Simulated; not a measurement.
# Bi2Lu2Cl2, r2SCAN: a self-consistent calculation at fixed positions

Program: an electronic-structure code (development build), plane waves with its own PAW datasets. The cell is disordered. It was generated, and needn't be a real material.

## Input

Lengths are in Å, energies in eV and positions fractional. Keys for the starting density, mixing and convergence are left out.

```yaml
crystal:
  lattice:
    - [5.203301, 0.023187, -0.378132]
    - [0.1131, 4.978871, -0.847046]
    - [0.288694, 0.386135, 5.572129]
  atoms:
    - { symbol: Bi, position: [0.323264, 0.757664, 0.663878] }
    - { symbol: Bi, position: [0.237764, 0.300103, 0.802642] }
    - { symbol: Lu, position: [0.24166, 0.961267, 0.192985] }
    - { symbol: Lu, position: [0.750917, 0.109555, 0.552152] }
    - { symbol: Cl, position: [0.490847, 0.470521, 0.269257] }
    - { symbol: Cl, position: [0.850337, 0.700999, 0.906109] }
kpoints:
  mp_grid: { grid: [4, 4, 3], shift: [0.0, 0.5, 0.0] }
magnetization:
  spin_polarized: false
scf:
  occupations: { method: fermi_dirac }
  lower_state_search: "off"
hamiltonian:
  pseudopotentials: { kind: paw }
  xc: r2scan
basis:
  ecutwfc: 500
```

## Result

- Free energy: -56476.6221 eV per cell, -9412.7704 eV per atom (its zero depends on the PAW datasets)
- Energy extrapolated to zero smearing: -56476.5675 eV per cell
- Valence electrons: 94
- k-points at the start of the run: 24
- Spin: not polarised

Electrons near each atom are the smooth valence density's integral over a sphere (radii in Å: Bi 1.40, Lu 1.40, Cl 1.28). The spheres may overlap, only waves up to 11 Å⁻¹ are summed, and the values aren't ionic charges.

| Atom | Electrons |
|---|---|
| Bi 1 | 13.25 |
| Bi 2 | 13.27 |
| Lu 3 | 22.91 |
| Lu 4 | 22.84 |
| Cl 5 | 6.34 |
| Cl 6 | 6.30 |

Long-wave Fourier components of the smooth valence density, as its integral over the cell times exp(-iG·r), in electrons:

| h k l | d, Å | Re | Im |
|---|---|---|---|
| 0 0 1 | 5.565 | -11.3 | 6.02 |
| 1 0 0 | 5.212 | -5.31 | -18.3 |
| 0 1 0 | 5.024 | 27.1 | -3.64 |
| 0 1 -1 | 3.924 | -15.2 | 20.5 |
| 1 0 -1 | 3.837 | 15.2 | -22.5 |
| 1 0 1 | 3.773 | -4.24 | -18.4 |
| 1 1 0 | 3.686 | 16.8 | -3.65 |
| 0 1 1 | 3.561 | -3.71 | -2.66 |
| 1 -1 0 | 3.552 | -8.44 | -0.64 |
| 1 1 -1 | 3.198 | -0.44 | -6.85 |
| 1 -1 1 | 3.075 | -8.02 | -24.0 |
| 1 1 1 | 2.962 | -35.4 | -22.5 |
| 1 -1 -1 | 2.919 | 40.3 | -19.1 |
| 0 0 2 | 2.783 | -10.0 | -19.0 |

This state isn't known to be the ground state.
